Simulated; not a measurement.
# Hf4Co4B8, LDA: a self-consistent calculation at fixed positions

Program: an electronic-structure code (development build), plane waves with its own PAW datasets. The cell is a known structure type with other elements put in, then strained and with its atoms displaced. It was generated, and needn't be a real material.

## Input

Lengths are in Å, energies in eV and positions fractional. Keys for the starting density, mixing and convergence are left out.

```yaml
crystal:
  lattice:
    - [5.477663, 0.119467, -0.12747]
    - [0.107539, 4.784754, 0.082167]
    - [-0.137893, 0.098744, 5.780538]
  atoms:
    - { symbol: Hf, position: [0.030504, 0.254837, 0.1616] }
    - { symbol: Hf, position: [0.480691, 0.751313, 0.655721] }
    - { symbol: Hf, position: [0.496032, 0.237152, 0.352227] }
    - { symbol: Hf, position: [0.978856, 0.729973, 0.842696] }
    - { symbol: Co, position: [0.176352, 0.242331, 0.689699] }
    - { symbol: Co, position: [0.305261, 0.754322, 0.18158] }
    - { symbol: Co, position: [0.671546, 0.273971, 0.825058] }
    - { symbol: Co, position: [0.816926, 0.763566, 0.325182] }
    - { symbol: B, position: [0.356874, 0.064426, 0.950497] }
    - { symbol: B, position: [0.126368, 0.91253, 0.491914] }
    - { symbol: B, position: [0.868673, 0.384455, 0.51518] }
    - { symbol: B, position: [0.644886, 0.587287, 0.033556] }
    - { symbol: B, position: [0.639737, 0.929742, 0.031991] }
    - { symbol: B, position: [0.853098, 0.036872, 0.548495] }
    - { symbol: B, position: [0.154705, 0.579207, 0.461013] }
    - { symbol: B, position: [0.342737, 0.431395, 0.97106] }
kpoints:
  mp_grid: { grid: [4, 4, 3], shift: [0.0, 0.5, 0.0] }
magnetization:
  spin_polarized: false
scf:
  occupations: { method: fermi_dirac }
  lower_state_search: "off"
hamiltonian:
  pseudopotentials: { kind: paw }
  xc: lda
basis:
  ecutwfc: 420
```

## Result

- Free energy: -83366.4229 eV per cell, -5210.4014 eV per atom (its zero depends on the PAW datasets)
- Energy extrapolated to zero smearing: -83366.2982 eV per cell
- Valence electrons: 196
- k-points at the start of the run: 24
- Spin: not polarised

Electrons near each atom are the smooth valence density's integral over a sphere (radii in Å: Hf 1.40, Co 1.39, B 1.15). The spheres may overlap, only waves up to 11 Å⁻¹ are summed, and the values aren't ionic charges.

| Atom | Electrons |
|---|---|
| Hf 1 | 24.50 |
| Hf 2 | 24.59 |
| Hf 3 | 24.46 |
| Hf 4 | 24.58 |
| Co 5 | 17.90 |
| Co 6 | 17.67 |
| Co 7 | 17.61 |
| Co 8 | 17.80 |
| B 9 | 3.58 |
| B 10 | 3.76 |
| B 11 | 3.38 |
| B 12 | 3.48 |
| B 13 | 3.54 |
| B 14 | 3.72 |
| B 15 | 3.54 |
| B 16 | 3.44 |

Long-wave Fourier components of the smooth valence density, as its integral over the cell times exp(-iG·r), in electrons:

| h k l | d, Å | Re | Im |
|---|---|---|---|
| 0 0 1 | 5.773 | -1.18 | 1.10 |
| 1 0 0 | 5.469 | 0.50 | -5.43 |
| 0 1 0 | 4.779 | -0.71 | 0.62 |
| 1 0 -1 | 4.069 | 29.3 | 1.41 |
| 1 0 1 | 3.878 | 21.9 | -1.39 |
| 0 1 1 | 3.748 | -18.7 | -4.86 |
| 1 1 0 | 3.683 | -7.31 | 0.00 |
| 0 1 -1 | 3.618 | 9.05 | 3.91 |
| 1 -1 0 | 3.520 | 1.20 | -2.40 |
| 1 1 -1 | 3.112 | 7.44 | -3.94 |
| 1 1 1 | 3.098 | 13.4 | 0.88 |
| 1 -1 -1 | 3.085 | -15.5 | -0.47 |
| 1 -1 1 | 2.932 | -9.29 | -2.67 |
| 0 0 2 | 2.886 | -47.2 | 3.04 |

This state isn't known to be the ground state.
